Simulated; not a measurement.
# K2OsO2Br4, r2SCAN: a self-consistent calculation at fixed positions

Program: an electronic-structure code (development build), plane waves with its own PAW datasets. The cell is a known structure type with other elements put in, then strained and with its atoms displaced. It was generated, and needn't be a real material.

## Input

Lengths are in Å, energies in eV and positions fractional. Keys for the starting density, mixing and convergence are left out.

```yaml
crystal:
  lattice:
    - [-3.697728, 3.714316, 4.625287]
    - [3.667103, -3.64137, 4.542555]
    - [3.703716, 3.647359, -4.567018]
  atoms:
    - { symbol: K, position: [0.752197, 0.287673, 0.530207] }
    - { symbol: K, position: [0.278018, 0.744516, 0.529048] }
    - { symbol: Os, position: [0.956609, 0.013734, 0.982096] }
    - { symbol: O, position: [0.207455, 0.171043, 0.94776] }
    - { symbol: O, position: [0.777856, 0.811728, 0.995044] }
    - { symbol: Br, position: [0.281351, 0.269121, 0.504494] }
    - { symbol: Br, position: [0.218407, 0.761518, 0.961285] }
    - { symbol: Br, position: [0.76795, 0.747557, 0.491144] }
    - { symbol: Br, position: [0.732752, 0.226033, 0.986642] }
kpoints:
  mp_grid: { grid: [3, 3, 4], shift: [0.5, 0.0, 0.5] }
magnetization:
  spin_polarized: false
scf:
  occupations: { method: fermi_dirac, width: 0.0127 }
  lower_state_search: "off"
hamiltonian:
  pseudopotentials: { kind: paw }
  xc: r2scan
total_charge: 1
basis:
  ecutwfc: 500
```

## Result

- Free energy: -26796.6886 eV per cell, -2977.4098 eV per atom (its zero depends on the PAW datasets)
- Energy extrapolated to zero smearing: -26796.6841 eV per cell
- Valence electrons: 73
- k-points at the start of the run: 18
- Spin: not polarised

Electrons near each atom are the smooth valence density's integral over a sphere (radii in Å: K 1.40, Os 1.40, O 0.95, Br 1.40). The spheres may overlap, only waves up to 11 Å⁻¹ are summed, and the values aren't ionic charges.

| Atom | Electrons |
|---|---|
| K 1 | 7.79 |
| K 2 | 7.80 |
| Os 3 | 14.89 |
| O 4 | 5.34 |
| O 5 | 5.53 |
| Br 6 | 5.96 |
| Br 7 | 6.00 |
| Br 8 | 5.99 |
| Br 9 | 6.20 |

Long-wave Fourier components of the smooth valence density, as its integral over the cell times exp(-iG·r), in electrons:

| h k l | d, Å | Re | Im |
|---|---|---|---|
| 1 0 0 | 5.785 | 14.0 | 3.71 |
| 1 0 -1 | 5.763 | 14.7 | 1.94 |
| 0 1 0 | 5.726 | 16.4 | -0.57 |
| 0 1 -1 | 5.696 | 20.3 | -3.04 |
| 0 0 1 | 5.213 | 9.14 | 7.55 |
| 1 -1 0 | 5.204 | 8.96 | 2.06 |
| 1 1 -1 | 4.583 | 8.11 | -0.07 |
| 1 -1 -1 | 3.685 | 15.0 | 4.39 |
| 1 -1 1 | 3.680 | 15.3 | 3.00 |
| 2 0 -1 | 3.467 | 10.8 | 1.81 |
| 1 1 0 | 3.453 | 13.4 | 1.73 |
| 1 1 -2 | 3.431 | 12.3 | 4.56 |
| 0 2 -1 | 3.413 | 13.4 | -2.78 |
| 2 -1 0 | 3.114 | 9.05 | 4.82 |

This state isn't known to be the ground state.
